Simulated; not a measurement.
# SrTe2, a composed functional: a self-consistent calculation at fixed positions

Program: an electronic-structure code (development build), plane waves with its own PAW datasets. The cell is a known structure type with other elements put in, at an estimated volume. It was generated, and needn't be a real material.

## Input

Lengths are in Å, energies in eV and positions fractional. Keys for the starting density, mixing and convergence are left out.

```yaml
crystal:
  lattice:
    - [0.0, 3.630682, 3.630682]
    - [3.630682, 0.0, 3.630682]
    - [3.630682, 3.630682, 0.0]
  atoms:
    - { symbol: Sr, position: [0.0, 0.0, 0.0] }
    - { symbol: Te, position: [0.25, 0.25, 0.25] }
    - { symbol: Te, position: [0.75, 0.75, 0.75] }
kpoints:
  mp_grid: { grid: [4, 4, 4], shift: [0.0, 0.0, 0.0] }
magnetization:
  spin_polarized: false
scf:
  occupations: { method: fermi_dirac }
  lower_state_search: "off"
hamiltonian:
  pseudopotentials: { kind: paw }
  xc: { exchange: rpw86, correlation: lyp }
basis:
  ecutwfc: 420
```

## Result

- Free energy: -17637.5353 eV per cell, -5879.1784 eV per atom (its zero depends on the PAW datasets)
- Energy extrapolated to zero smearing: -17637.4881 eV per cell
- Valence electrons: 42
- k-points at the start of the run: 8
- Spin: not polarised

Electrons near each atom are the smooth valence density's integral over a sphere (radii in Å: Sr 1.40, Te 1.40). The spheres may overlap, only waves up to 11 Å⁻¹ are summed, and the values aren't ionic charges.

| Atom | Electrons |
|---|---|
| Sr 1 | 8.18 |
| Te 2 | 14.18 |
| Te 3 | 14.18 |

Long-wave Fourier components of the smooth valence density, as its integral over the cell times exp(-iG·r), in electrons:

| h k l | d, Å | Re | Im |
|---|---|---|---|
| 0 0 1 | 4.192 | 6.36 | 0.00 |
| 0 1 0 | 4.192 | 6.36 | 0.00 |
| 1 0 0 | 4.192 | 6.36 | 0.00 |
| 1 1 1 | 4.192 | 6.36 | 0.00 |
| 0 1 1 | 3.631 | -16.2 | 0.00 |
| 1 0 1 | 3.631 | -16.2 | 0.00 |
| 1 1 0 | 3.631 | -16.2 | 0.00 |
| 0 1 -1 | 2.567 | 20.0 | 0.00 |
| 1 0 -1 | 2.567 | 20.0 | 0.00 |
| 1 1 2 | 2.567 | 20.0 | 0.00 |
| 1 2 1 | 2.567 | 20.0 | 0.00 |
| 1 -1 0 | 2.567 | 20.0 | 0.00 |
| 2 1 1 | 2.567 | 20.0 | 0.00 |
| 1 2 2 | 2.189 | 2.82 | 0.00 |

This state isn't known to be the ground state.
